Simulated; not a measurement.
# Ge2Au2Y2, a composed functional: a self-consistent calculation at fixed positions

Program: an electronic-structure code (development build), plane waves with its own PAW datasets. The cell matches entry 1510171 of the Crystallography Open Database, at 1.018 times its volume per atom.

## Input

Lengths are in Å, energies in eV and positions fractional. Keys for the starting density, mixing and convergence are left out.

```yaml
crystal:
  lattice:
    - [2.218172, 3.841985, 0.0]
    - [-2.218172, 3.841985, 0.0]
    - [0.0, 0.0, 7.35226]
  atoms:
    - { symbol: Ge, position: [0.3333, 0.3334, 0.825] }
    - { symbol: Ge, position: [0.6666, 0.6667, 0.325] }
    - { symbol: Au, position: [0.3333, 0.3334, 0.25] }
    - { symbol: Au, position: [0.6666, 0.6667, 0.75] }
    - { symbol: "Y", position: [0.0, 0.0, 0.0341] }
    - { symbol: "Y", position: [0.0, 0.0, 0.5341] }
kpoints:
  mp_grid: { grid: [5, 5, 3], shift: [0.0, 0.0, 0.0] }
magnetization:
  spin_polarized: false
scf:
  occupations: { method: cold, width: 0.0159 }
  lower_state_search: "off"
hamiltonian:
  pseudopotentials: { kind: paw }
  xc:
    exchange: { pbe: { weight: 1.0, kappa: 1.019, mu: 0.1428 } }
    correlation: lyp
basis:
  ecutwfc: 420
```

## Result

- Free energy: -42147.2019 eV per cell, -7024.5336 eV per atom (its zero depends on the PAW datasets)
- Energy extrapolated to zero smearing: -42147.2017 eV per cell
- Valence electrons: 88
- k-points at the start of the run: 24
- Spin: not polarised

Electrons near each atom are the smooth valence density's integral over a sphere (radii in Å: Ge 1.40, Au 1.40, Y 1.40). The spheres may overlap, only waves up to 11 Å⁻¹ are summed, and the values aren't ionic charges.

| Atom | Electrons |
|---|---|
| Ge 1 | 13.10 |
| Ge 2 | 13.10 |
| Au 3 | 18.07 |
| Au 4 | 18.07 |
| Y 5 | 8.87 |
| Y 6 | 8.87 |

Long-wave Fourier components of the smooth valence density, as its integral over the cell times exp(-iG·r), in electrons:

| h k l | d, Å | Re | Im |
|---|---|---|---|
| 0 1 0 | 3.842 | -11.7 | 0.01 |
| 1 0 0 | 3.842 | -11.7 | -0.01 |
| 1 1 0 | 3.842 | -11.7 | 0.00 |
| 0 0 2 | 3.676 | -28.2 | 12.1 |
| 1 0 1 | 3.405 | -6.44 | -8.23 |
| 1 0 -1 | 3.405 | 6.45 | -8.22 |
| 0 1 1 | 3.405 | -6.45 | -8.22 |
| 0 1 -1 | 3.405 | 6.44 | -8.23 |
| 1 1 1 | 3.405 | 6.45 | 8.22 |
| 1 1 -1 | 3.405 | -6.45 | 8.22 |
| 0 1 2 | 2.656 | 23.8 | -11.0 |
| 0 1 -2 | 2.656 | 23.8 | 11.0 |
| 1 0 2 | 2.656 | 23.8 | -11.0 |
| 1 0 -2 | 2.656 | 23.8 | 11.0 |

This state isn't known to be the ground state.
